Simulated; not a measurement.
# HgLu, a composed functional: a self-consistent calculation at fixed positions

Program: an electronic-structure code (development build), plane waves with its own PAW datasets. The cell is a known structure type with other elements put in, at an estimated volume. It was generated, and needn't be a real material.

## Input

Lengths are in Å, energies in eV and positions fractional. Keys for the starting density, mixing and convergence are left out.

```yaml
crystal:
  lattice:
    - [3.718008, 0.0, 0.0]
    - [0.0, 3.718008, 0.0]
    - [0.0, 0.0, 3.718008]
  atoms:
    - { symbol: Hg, position: [0.0, 0.0, 0.0] }
    - { symbol: Lu, position: [0.5, 0.5, 0.5] }
kpoints:
  mp_grid: { grid: [5, 5, 5], shift: [0.0, 0.0, 0.0] }
magnetization:
  spin_polarized: false
scf:
  occupations: { method: fermi_dirac }
  lower_state_search: "off"
hamiltonian:
  pseudopotentials: { kind: paw }
  xc: { exchange: r2scan, correlation: pbe }
basis:
  ecutwfc: 500
```

## Result

- Free energy: -28568.2375 eV per cell, -14284.1188 eV per atom (its zero depends on the PAW datasets)
- Energy extrapolated to zero smearing: -28568.2054 eV per cell
- Valence electrons: 45
- k-points at the start of the run: 10
- Spin: not polarised

Electrons near each atom are the smooth valence density's integral over a sphere (radii in Å: Hg 1.40, Lu 1.40). The spheres may overlap, only waves up to 11 Å⁻¹ are summed, and the values aren't ionic charges.

| Atom | Electrons |
|---|---|
| Hg 1 | 18.67 |
| Lu 2 | 22.70 |

Long-wave Fourier components of the smooth valence density, as its integral over the cell times exp(-iG·r), in electrons:

| h k l | d, Å | Re | Im |
|---|---|---|---|
| 0 0 1 | 3.718 | -4.47 | 0.00 |
| 0 1 0 | 3.718 | -4.47 | 0.00 |
| 1 0 0 | 3.718 | -4.47 | 0.00 |
| 0 1 1 | 2.629 | 26.8 | 0.00 |
| 0 1 -1 | 2.629 | 26.8 | 0.00 |
| 1 0 1 | 2.629 | 26.8 | 0.00 |
| 1 0 -1 | 2.629 | 26.8 | 0.00 |
| 1 1 0 | 2.629 | 26.8 | 0.00 |
| 1 -1 0 | 2.629 | 26.8 | 0.00 |
| 1 1 1 | 2.147 | -4.97 | 0.00 |
| 1 1 -1 | 2.147 | -4.97 | 0.00 |
| 1 -1 1 | 2.147 | -4.97 | 0.00 |
| 1 -1 -1 | 2.147 | -4.97 | 0.00 |
| 0 0 2 | 1.859 | 18.5 | 0.00 |

This state isn't known to be the ground state.
